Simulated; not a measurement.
# Sr3Zn2As4, r2SCAN: a self-consistent calculation at fixed positions

Program: an electronic-structure code (development build), plane waves with its own PAW datasets. The cell is a known structure type with other elements put in, then strained and with its atoms displaced. It was generated, and needn't be a real material.

## Input

Lengths are in Å, energies in eV and positions fractional. Keys for the starting density, mixing and convergence are left out.

```yaml
crystal:
  lattice:
    - [-0.025857, 4.558397, -0.096964]
    - [8.312633, -2.327829, -0.041617]
    - [2.857775, 0.126912, -6.346257]
  atoms:
    - { symbol: Sr, position: [0.126141, 0.26802, 0.429248] }
    - { symbol: Sr, position: [0.85046, 0.714961, 0.61254] }
    - { symbol: Sr, position: [0.016467, 0.018705, 0.981944] }
    - { symbol: Zn, position: [0.292509, 0.640502, 0.984136] }
    - { symbol: Zn, position: [0.723103, 0.361976, 0.064679] }
    - { symbol: As, position: [0.183703, 0.422203, 0.81834] }
    - { symbol: As, position: [0.83558, 0.618125, 0.136052] }
    - { symbol: As, position: [0.447026, 0.966204, 0.696069] }
    - { symbol: As, position: [0.491242, 0.997061, 0.302342] }
kpoints:
  mp_grid: { grid: [4, 3, 3], shift: [0.0, 0.0, 0.5] }
magnetization:
  spin_polarized: false
scf:
  occupations: { method: gaussian, width: 0.0194 }
  lower_state_search: "off"
hamiltonian:
  pseudopotentials: { kind: paw }
  xc: r2scan
basis:
  ecutwfc: 500
```

## Result

- Free energy: -36782.8169 eV per cell, -4086.9797 eV per atom (its zero depends on the PAW datasets)
- Energy extrapolated to zero smearing: -36782.8169 eV per cell
- Valence electrons: 114
- k-points at the start of the run: 19
- Spin: not polarised

Electrons near each atom are the smooth valence density's integral over a sphere (radii in Å: Sr 1.40, Zn 1.40, As 1.40). The spheres may overlap, only waves up to 11 Å⁻¹ are summed, and the values aren't ionic charges.

| Atom | Electrons |
|---|---|
| Sr 1 | 7.97 |
| Sr 2 | 8.02 |
| Sr 3 | 8.07 |
| Zn 4 | 11.44 |
| Zn 5 | 11.28 |
| As 6 | 14.18 |
| As 7 | 14.29 |
| As 8 | 14.11 |
| As 9 | 14.01 |

Long-wave Fourier components of the smooth valence density, as its integral over the cell times exp(-iG·r), in electrons:

| h k l | d, Å | Re | Im |
|---|---|---|---|
| 0 1 0 | 7.529 | -3.78 | 5.09 |
| 0 1 1 | 6.320 | -25.9 | 1.84 |
| 0 0 1 | 6.310 | 21.2 | 1.56 |
| 1 -1 0 | 4.395 | -18.2 | -1.00 |
| 1 0 0 | 4.325 | -1.91 | -5.16 |
| 0 2 1 | 4.074 | -6.83 | -2.44 |
| 0 1 -1 | 4.066 | -21.0 | 4.17 |
| 1 0 1 | 3.874 | 29.0 | 4.61 |
| 0 2 0 | 3.764 | 20.8 | 0.72 |
| 1 -1 -1 | 3.750 | 15.1 | -4.14 |
| 0 1 2 | 3.478 | 0.87 | 4.95 |
| 1 -1 1 | 3.478 | -18.3 | 0.82 |
| 1 -2 0 | 3.422 | -22.3 | -1.70 |
| 1 1 1 | 3.412 | 15.1 | 1.04 |

This state isn't known to be the ground state.
